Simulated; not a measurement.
# Rh3LuPb, a composed functional: a self-consistent calculation at fixed positions

Program: an electronic-structure code (development build), plane waves with its own PAW datasets. The cell is a known structure type with other elements put in, at an estimated volume. It was generated, and needn't be a real material.

## Input

Lengths are in Å, energies in eV and positions fractional. Keys for the starting density, mixing and convergence are left out.

```yaml
crystal:
  lattice:
    - [4.56070647, 0.0, 0.0]
    - [0.0, 4.56070647, 0.0]
    - [0.0, 0.0, 4.56070647]
  atoms:
    - { symbol: Rh, position: [0.0, 0.5, 0.5], spin: 1.0 }
    - { symbol: Rh, position: [0.5, 0.0, 0.5], spin: -1.0 }
    - { symbol: Rh, position: [0.5, 0.5, 0.0], spin: 1.0 }
    - { symbol: Lu, position: [0.0, 0.0, 0.0] }
    - { symbol: Pb, position: [0.5, 0.5, 0.5] }
kpoints:
  mp_grid: { grid: [4, 4, 4], shift: [0, 0, 0] }
magnetization:
  spin_polarized: true
scf:
  occupations: { method: fermi_dirac }
hamiltonian:
  pseudopotentials: { kind: paw }
  xc: { preset: r2scan0, exx: 0.367 }
basis:
  ecutwfc: 500
```

## Result

- Free energy: -45889.6249 eV per cell, -9177.9250 eV per atom (its zero depends on the PAW datasets)
- Energy extrapolated to zero smearing: -45889.6239 eV per cell
- Valence electrons: 90
- k-points at the start of the run: 18
- Spin: collinear
- Total spin moment of the cell: about 0.0 μB

Electrons near each atom are the smooth valence density's integral over a sphere (radii in Å: Rh 1.40, Lu 1.40, Pb 1.40). The spheres may overlap, only waves up to 11 Å⁻¹ are summed, and the values aren't ionic charges. The spin moments are the program's own, from other spheres that don't overlap.

| Atom | Electrons | Spin moment, μB |
|---|---|---|
| Rh 1 | 16.72 | 0.01 |
| Rh 2 | 16.72 | -0.01 |
| Rh 3 | 16.72 | 0.01 |
| Lu 4 | 22.51 | -0.01 |
| Pb 5 | 13.52 | 0.00 |

Long-wave Fourier components of the smooth valence density, as its integral over the cell times exp(-iG·r), in electrons:

| h k l | d, Å | Re | Im |
|---|---|---|---|
| 0 0 1 | 4.561 | -3.65 | 0.00 |
| 0 1 0 | 4.561 | -3.63 | 0.00 |
| 1 0 0 | 4.561 | -3.65 | 0.00 |
| 0 1 1 | 3.225 | 14.3 | 0.00 |
| 0 1 -1 | 3.225 | 14.3 | 0.00 |
| 1 0 1 | 3.225 | 14.3 | 0.00 |
| 1 0 -1 | 3.225 | 14.3 | 0.00 |
| 1 1 0 | 3.225 | 14.3 | 0.00 |
| 1 -1 0 | 3.225 | 14.3 | 0.00 |
| 1 1 1 | 2.633 | 37.9 | 0.00 |
| 1 1 -1 | 2.633 | 37.9 | 0.00 |
| 1 -1 1 | 2.633 | 37.9 | 0.00 |
| 1 -1 -1 | 2.633 | 37.9 | 0.00 |
| 0 0 2 | 2.280 | 43.8 | 0.00 |

This state isn't known to be the ground state.
